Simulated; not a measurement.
# Ru4Te8, PBEsol: a self-consistent calculation at fixed positions

Program: an electronic-structure code (development build), plane waves with its own PAW datasets. The cell is a known structure type with other elements put in, then strained and with its atoms displaced. It was generated, and needn't be a real material.

## Input

Lengths are in Å, energies in eV and positions fractional. Keys for the starting density, mixing and convergence are left out.

```yaml
crystal:
  lattice:
    - [6.517743, 0.063772, 0.043352]
    - [0.063772, 6.361697, 0.105825]
    - [0.043352, 0.105825, 6.359043]
  atoms:
    - { symbol: Ru, position: [0.020628, 0.024986, 0.988318] }
    - { symbol: Ru, position: [0.470852, 0.988699, 0.569687] }
    - { symbol: Ru, position: [0.492834, 0.488072, 0.983494] }
    - { symbol: Ru, position: [0.998956, 0.479594, 0.492816] }
    - { symbol: Te, position: [0.406891, 0.416985, 0.39173] }
    - { symbol: Te, position: [0.143983, 0.619872, 0.861043] }
    - { symbol: Te, position: [0.89407, 0.171583, 0.628524] }
    - { symbol: Te, position: [0.580449, 0.846306, 0.152648] }
    - { symbol: Te, position: [0.584682, 0.635219, 0.634182] }
    - { symbol: Te, position: [0.897124, 0.380492, 0.116724] }
    - { symbol: Te, position: [0.097359, 0.903197, 0.350601] }
    - { symbol: Te, position: [0.410272, 0.106964, 0.891448] }
kpoints:
  mp_grid: { grid: [3, 3, 3], shift: [0.5, 0.0, 0.0] }
magnetization:
  spin_polarized: false
scf:
  occupations: { method: fermi_dirac }
  lower_state_search: "off"
hamiltonian:
  pseudopotentials: { kind: paw }
  xc: pbesol
basis:
  ecutwfc: 420
```

## Result

- Free energy: -78475.7175 eV per cell, -6539.6431 eV per atom (its zero depends on the PAW datasets)
- Energy extrapolated to zero smearing: -78475.6918 eV per cell
- Valence electrons: 192
- k-points at the start of the run: 14
- Spin: not polarised

Electrons near each atom are the smooth valence density's integral over a sphere (radii in Å: Ru 1.40, Te 1.40). The spheres may overlap, only waves up to 11 Å⁻¹ are summed, and the values aren't ionic charges.

| Atom | Electrons |
|---|---|
| Ru 1 | 15.36 |
| Ru 2 | 15.54 |
| Ru 3 | 15.49 |
| Ru 4 | 15.47 |
| Te 5 | 14.32 |
| Te 6 | 14.22 |
| Te 7 | 14.45 |
| Te 8 | 14.24 |
| Te 9 | 14.56 |
| Te 10 | 14.26 |
| Te 11 | 14.22 |
| Te 12 | 14.59 |

Long-wave Fourier components of the smooth valence density, as its integral over the cell times exp(-iG·r), in electrons:

| h k l | d, Å | Re | Im |
|---|---|---|---|
| 1 0 0 | 6.516 | -5.28 | -8.32 |
| 0 1 0 | 6.358 | -4.74 | -2.10 |
| 0 0 1 | 6.356 | 1.40 | 7.11 |
| 1 1 0 | 4.596 | 7.00 | -17.1 |
| 1 0 1 | 4.580 | 1.29 | -9.98 |
| 0 1 1 | 4.571 | 7.35 | 0.65 |
| 1 0 -1 | 4.521 | -3.60 | 4.87 |
| 1 -1 0 | 4.507 | -3.37 | 9.01 |
| 0 1 -1 | 4.423 | 0.15 | -2.85 |
| 1 1 1 | 3.784 | 8.39 | -0.22 |
| 1 -1 -1 | 3.702 | 12.1 | 3.90 |
| 1 1 -1 | 3.667 | 11.6 | 4.12 |
| 1 -1 1 | 3.652 | 6.81 | -12.4 |
| 2 0 0 | 3.258 | 65.1 | 3.32 |

This state isn't known to be the ground state.
